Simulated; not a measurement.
# Na4Mg2Pb2, a composed functional: a self-consistent calculation at fixed positions

Program: an electronic-structure code (development build), plane waves with its own PAW datasets. The cell is a known structure type with other elements put in, at an estimated volume, with no exact symmetry. It was generated, and needn't be a real material.

## Input

Lengths are in Å, energies in eV and positions fractional. Keys for the starting density, mixing and convergence are left out.

```yaml
crystal:
  lattice:
    - [5.20149105, -0.05091692, -0.11554206]
    - [-2.6448406, 4.54372484, -0.00855856]
    - [-0.22997637, -0.15244738, 10.06843629]
  atoms:
    - { symbol: Na, position: [0.315549, 0.680633, 0.586843] }
    - { symbol: Na, position: [0.69004, 0.335045, 0.051935] }
    - { symbol: Na, position: [0.327242, 0.650331, 0.912779] }
    - { symbol: Na, position: [0.597174, 0.286587, 0.389322] }
    - { symbol: Mg, position: [0.045437, 0.035621, 0.226463] }
    - { symbol: Mg, position: [0.043923, 0.966277, 0.757754] }
    - { symbol: Pb, position: [0.308291, 0.660774, 0.212256] }
    - { symbol: Pb, position: [0.668536, 0.332579, 0.744341] }
kpoints:
  mp_grid: { grid: [4, 4, 2], shift: [0.0, 0.0, 0.0] }
magnetization:
  spin_polarized: false
scf:
  occupations: { method: fermi_dirac, width: 0.0271 }
  lower_state_search: "off"
hamiltonian:
  pseudopotentials: { kind: paw }
  xc: { exchange: { b88: 0.34, pbe: 0.66 }, correlation: pbe }
basis:
  ecutwfc: 420
```

## Result

- Free energy: -33640.4502 eV per cell, -4205.0563 eV per atom (its zero depends on the PAW datasets)
- Energy extrapolated to zero smearing: -33640.4483 eV per cell
- Valence electrons: 84
- k-points at the start of the run: 20
- Spin: not polarised

Electrons near each atom are the smooth valence density's integral over a sphere (radii in Å: Na 1.40, Mg 1.40, Pb 1.40). The spheres may overlap, only waves up to 11 Å⁻¹ are summed, and the values aren't ionic charges.

| Atom | Electrons |
|---|---|
| Na 1 | 8.24 |
| Na 2 | 8.29 |
| Na 3 | 8.30 |
| Na 4 | 8.24 |
| Mg 5 | 8.82 |
| Mg 6 | 8.83 |
| Pb 7 | 12.14 |
| Pb 8 | 12.16 |

Long-wave Fourier components of the smooth valence density, as its integral over the cell times exp(-iG·r), in electrons:

| h k l | d, Å | Re | Im |
|---|---|---|---|
| 0 0 1 | 10.057 | 6.05 | 1.13 |
| 0 0 2 | 5.029 | -22.7 | -4.53 |
| 1 -1 0 | 4.545 | -12.1 | -5.56 |
| 0 1 0 | 4.516 | -7.97 | -1.22 |
| 1 0 0 | 4.465 | -8.63 | -7.46 |
| 1 -1 -1 | 4.180 | -7.47 | 3.77 |
| 0 1 -1 | 4.168 | -2.98 | 2.28 |
| 1 0 -1 | 4.165 | 8.41 | 0.44 |
| 1 -1 1 | 4.104 | 6.28 | 1.36 |
| 0 1 1 | 4.074 | -2.88 | -0.33 |
| 1 0 1 | 4.001 | -3.04 | 0.71 |
| 1 0 -2 | 3.432 | -9.23 | 8.02 |
| 1 -1 -2 | 3.414 | -17.0 | 2.38 |
| 0 1 -2 | 3.412 | -18.0 | -0.02 |

This state isn't known to be the ground state.
